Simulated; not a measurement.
# Ir2F6Ca2S2O8, r2SCAN: a self-consistent calculation at fixed positions

Program: an electronic-structure code (development build), plane waves with its own PAW datasets. The cell is a stack of two films. It was generated, and needn't be a real material.

## Input

Lengths are in Å, energies in eV and positions fractional. Keys for the starting density, mixing and convergence are left out.

```yaml
crystal:
  lattice:
    - [7.179774, -0.077284, 0.118926]
    - [0.051918, -4.655588, 0.003483]
    - [0.133805, -0.005834, 7.986823]
  atoms:
    - { symbol: Ir, position: [0.282109, 0.998938, 0.178657] }
    - { symbol: Ir, position: [0.791245, 0.939206, 0.177096] }
    - { symbol: F, position: [0.376637, 0.289035, 0.063437] }
    - { symbol: F, position: [0.507301, 0.795652, 0.156331] }
    - { symbol: F, position: [0.679188, 0.310624, 0.273412] }
    - { symbol: F, position: [0.183862, 0.648824, 0.313351] }
    - { symbol: F, position: [0.018038, 0.105708, 0.143798] }
    - { symbol: F, position: [0.882051, 0.615271, 0.055922] }
    - { symbol: Ca, position: [0.043284, 0.24531, 0.839731] }
    - { symbol: Ca, position: [0.546227, 0.618896, 0.47082] }
    - { symbol: S, position: [0.540297, 0.060083, 0.768268] }
    - { symbol: S, position: [0.025509, 0.835595, 0.60466] }
    - { symbol: O, position: [0.534168, 0.184003, 0.601271] }
    - { symbol: O, position: [0.538492, 0.747524, 0.779856] }
    - { symbol: O, position: [0.050905, 0.741241, 0.760959] }
    - { symbol: O, position: [0.032697, 0.101425, 0.544923] }
    - { symbol: O, position: [0.694596, 0.202909, 0.83115] }
    - { symbol: O, position: [0.373726, 0.206109, 0.835765] }
    - { symbol: O, position: [0.195439, 0.73106, 0.502673] }
    - { symbol: O, position: [0.846722, 0.671344, 0.500202] }
kpoints:
  mp_grid: { grid: [3, 4, 3], shift: [0.5, 0.0, 0.0] }
magnetization:
  spin_polarized: false
scf:
  occupations: { method: gaussian, width: 0.1901 }
  lower_state_search: "off"
hamiltonian:
  pseudopotentials: { kind: paw }
  xc: r2scan
basis:
  ecutwfc: 500
```

## Result

- Free energy: -38745.4763 eV per cell, -1937.2738 eV per atom (its zero depends on the PAW datasets)
- Energy extrapolated to zero smearing: -38745.3403 eV per cell
- Valence electrons: 156
- k-points at the start of the run: 19
- Spin: not polarised

Electrons near each atom are the smooth valence density's integral over a sphere (radii in Å: Ir 1.40, F 0.96, Ca 1.40, S 1.32, O 0.95). The spheres may overlap, only waves up to 11 Å⁻¹ are summed, and the values aren't ionic charges.

| Atom | Electrons |
|---|---|
| Ir 1 | 16.58 |
| Ir 2 | 16.18 |
| F 3 | 6.82 |
| F 4 | 6.80 |
| F 5 | 6.72 |
| F 6 | 6.70 |
| F 7 | 6.88 |
| F 8 | 6.76 |
| Ca 9 | 8.37 |
| Ca 10 | 8.46 |
| S 11 | 10.91 |
| S 12 | 10.75 |
| O 13 | 6.04 |
| O 14 | 5.95 |
| O 15 | 6.17 |
| O 16 | 6.17 |
| O 17 | 6.05 |
| O 18 | 6.04 |
| O 19 | 5.97 |
| O 20 | 5.65 |

Long-wave Fourier components of the smooth valence density, as its integral over the cell times exp(-iG·r), in electrons:

| h k l | d, Å | Re | Im |
|---|---|---|---|
| 0 0 1 | 7.984 | 8.51 | -16.0 |
| 1 0 0 | 7.176 | -0.25 | 0.24 |
| 1 0 1 | 5.427 | -1.36 | -0.73 |
| 1 0 -1 | 5.250 | -1.54 | 0.38 |
| 0 1 0 | 4.655 | 26.0 | 6.15 |
| 0 1 1 | 4.023 | 25.0 | -25.5 |
| 0 1 -1 | 4.019 | 1.09 | -7.70 |
| 0 0 2 | 3.992 | -17.6 | -23.1 |
| 1 1 0 | 3.945 | 1.31 | 2.43 |
| 1 -1 0 | 3.867 | 4.75 | -11.9 |
| 2 0 0 | 3.588 | 7.86 | -3.77 |
| 1 1 1 | 3.564 | -24.1 | -9.72 |
| 1 0 2 | 3.539 | 7.24 | -3.94 |
| 1 1 -1 | 3.510 | -11.8 | 2.95 |

This state isn't known to be the ground state.
